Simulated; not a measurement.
# Zr4Si4Ru4, r2SCAN: a self-consistent calculation at fixed positions

Program: an electronic-structure code (development build), plane waves with its own PAW datasets. The cell is a known structure type with other elements put in, at an estimated volume. It was generated, and needn't be a real material.

## Input

Lengths are in Å, energies in eV and positions fractional. Keys for the starting density, mixing and convergence are left out.

```yaml
crystal:
  lattice:
    - [6.468719, 0.0, 0.0]
    - [0.0, 3.81428, 0.0]
    - [0.0, 0.0, 7.448381]
  atoms:
    - { symbol: Zr, position: [0.0274, 0.25, 0.1815] }
    - { symbol: Zr, position: [0.4726, 0.75, 0.6815] }
    - { symbol: Zr, position: [0.5274, 0.25, 0.3185] }
    - { symbol: Zr, position: [0.9726, 0.75, 0.8185] }
    - { symbol: Si, position: [0.7645, 0.25, 0.6312] }
    - { symbol: Si, position: [0.7355, 0.75, 0.1312] }
    - { symbol: Si, position: [0.2645, 0.25, 0.8688] }
    - { symbol: Si, position: [0.2355, 0.75, 0.3688] }
    - { symbol: Ru, position: [0.1426, 0.25, 0.559] }
    - { symbol: Ru, position: [0.3574, 0.75, 0.059] }
    - { symbol: Ru, position: [0.6426, 0.25, 0.941] }
    - { symbol: Ru, position: [0.8574, 0.75, 0.441] }
kpoints:
  mp_grid: { grid: [3, 5, 3], shift: [0.5, 0.0, 0.5] }
magnetization:
  spin_polarized: false
scf:
  occupations: { method: methfessel_paxton, width: 0.0832 }
  lower_state_search: "off"
hamiltonian:
  pseudopotentials: { kind: paw }
  xc: r2scan
basis:
  ecutwfc: 500
```

## Result

- Free energy: -42909.9323 eV per cell, -3575.8277 eV per atom (its zero depends on the PAW datasets)
- Energy extrapolated to zero smearing: -42909.9311 eV per cell
- Valence electrons: 128
- k-points at the start of the run: 12
- Spin: not polarised

Electrons near each atom are the smooth valence density's integral over a sphere (radii in Å: Zr 1.40, Si 1.40, Ru 1.40). The spheres may overlap, only waves up to 11 Å⁻¹ are summed, and the values aren't ionic charges.

| Atom | Electrons |
|---|---|
| Zr 1 | 10.16 |
| Zr 2 | 10.16 |
| Zr 3 | 10.16 |
| Zr 4 | 10.16 |
| Si 5 | 4.05 |
| Si 6 | 4.05 |
| Si 7 | 4.05 |
| Si 8 | 4.05 |
| Ru 9 | 15.50 |
| Ru 10 | 15.50 |
| Ru 11 | 15.50 |
| Ru 12 | 15.50 |

Long-wave Fourier components of the smooth valence density, as the integral over the cell of the density times exp(-iG·r), in electrons:

| h k l | d, Å | Re | Im |
|---|---|---|---|
| 1 0 1 | 4.884 | -16.5 | 0.00 |
| 1 0 -1 | 4.884 | -16.5 | 0.00 |
| 0 0 2 | 3.724 | 13.9 | 0.00 |
| 0 1 1 | 3.395 | -4.55 | 0.00 |
| 0 1 -1 | 3.395 | 4.55 | 0.00 |
| 2 0 0 | 3.234 | 9.68 | 0.00 |
| 1 0 2 | 3.228 | -19.9 | 0.00 |
| 1 0 -2 | 3.228 | 19.9 | 0.00 |
| 1 1 1 | 3.006 | 23.6 | 0.00 |
| 1 1 -1 | 3.006 | 23.6 | 0.00 |
| 1 -1 1 | 3.006 | -23.6 | 0.00 |
| 1 -1 -1 | 3.006 | -23.6 | 0.00 |
| 2 0 1 | 2.967 | 5.83 | 0.00 |
| 2 0 -1 | 2.967 | -5.83 | 0.00 |

This state isn't known to be the ground state.
